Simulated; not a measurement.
# Lu3SiGa2Br3, a composed functional: a self-consistent calculation at fixed positions

Program: an electronic-structure code (development build), plane waves with its own PAW datasets. The cell is a slab in vacuum. It was generated, and needn't be a real material.

## Input

Lengths are in Å, energies in eV and positions fractional. Keys for the starting density, mixing and convergence are left out.

```yaml
crystal:
  lattice:
    - [7.271154, 0.0, 0.0]
    - [3.852879, -7.739277, 0.0]
    - [0.0, 0.0, 20.07101269]
  atoms:
    - { symbol: Lu, position: [0.477122, 0.492839, 0.44841986] }
    - { symbol: Lu, position: [0.012834, 0.406528, 0.42349632] }
    - { symbol: Lu, position: [0.672142, 0.78218, 0.52931365] }
    - { symbol: Si, position: [0.105696, 0.785041, 0.5318991] }
    - { symbol: Ga, position: [0.406495, 0.171482, 0.50013882] }
    - { symbol: Ga, position: [0.80095, 0.393827, 0.56278311] }
    - { symbol: Br, position: [0.811915, 0.125758, 0.48439688] }
    - { symbol: Br, position: [0.138779, 0.466643, 0.57650368] }
    - { symbol: Br, position: [0.274583, 0.952807, 0.43764026] }
kpoints:
  mp_grid: { grid: [3, 3, 1], shift: [0.0, 0.5, 0.0] }
magnetization:
  spin_polarized: false
scf:
  occupations: { method: fermi_dirac, width: 0.0251 }
  lower_state_search: "off"
hamiltonian:
  pseudopotentials: { kind: paw }
  xc: { exchange: rpbe, correlation: lda }
efield:
  axis: 3
  dipole_correction: true
basis:
  ecutwfc: 420
```

## Result

- Free energy: -61269.6443 eV per cell, -6807.7383 eV per atom (its zero depends on the PAW datasets)
- Energy extrapolated to zero smearing: -61269.6388 eV per cell
- Valence electrons: 126
- k-points at the start of the run: 5
- Spin: not polarised

Electrons near each atom are the smooth valence density's integral over a sphere (radii in Å: Lu 1.40, Si 1.40, Ga 1.40, Br 1.40). The spheres may overlap, only waves up to 11 Å⁻¹ are summed, and the values aren't ionic charges.

| Atom | Electrons |
|---|---|
| Lu 1 | 22.67 |
| Lu 2 | 22.66 |
| Lu 3 | 22.65 |
| Si 4 | 2.83 |
| Ga 5 | 11.84 |
| Ga 6 | 11.77 |
| Br 7 | 6.11 |
| Br 8 | 6.07 |
| Br 9 | 6.09 |

Long-wave Fourier components of the smooth valence density, as its integral over the cell times exp(-iG·r), in electrons:

| h k l | d, Å | Re | Im |
|---|---|---|---|
| 0 0 1 | 20.071 | -117 | -9.11 |
| 0 0 2 | 10.036 | 94.2 | 15.6 |
| 0 1 0 | 7.739 | -36.6 | -9.91 |
| 0 1 1 | 7.221 | 25.0 | 16.2 |
| 0 1 -1 | 7.221 | 39.2 | 0.17 |
| 0 0 3 | 6.690 | -62.6 | -17.9 |
| 1 1 0 | 6.651 | -21.5 | -16.6 |
| 1 0 0 | 6.509 | -9.02 | 12.7 |
| 1 1 1 | 6.314 | 17.6 | 11.8 |
| 1 1 -1 | 6.314 | 22.2 | 17.3 |
| 1 0 1 | 6.192 | 2.06 | -14.2 |
| 1 0 -1 | 6.192 | 19.8 | -11.4 |
| 0 1 2 | 6.128 | -6.99 | -18.3 |
| 0 1 -2 | 6.128 | -33.0 | 11.1 |

This state isn't known to be the ground state.
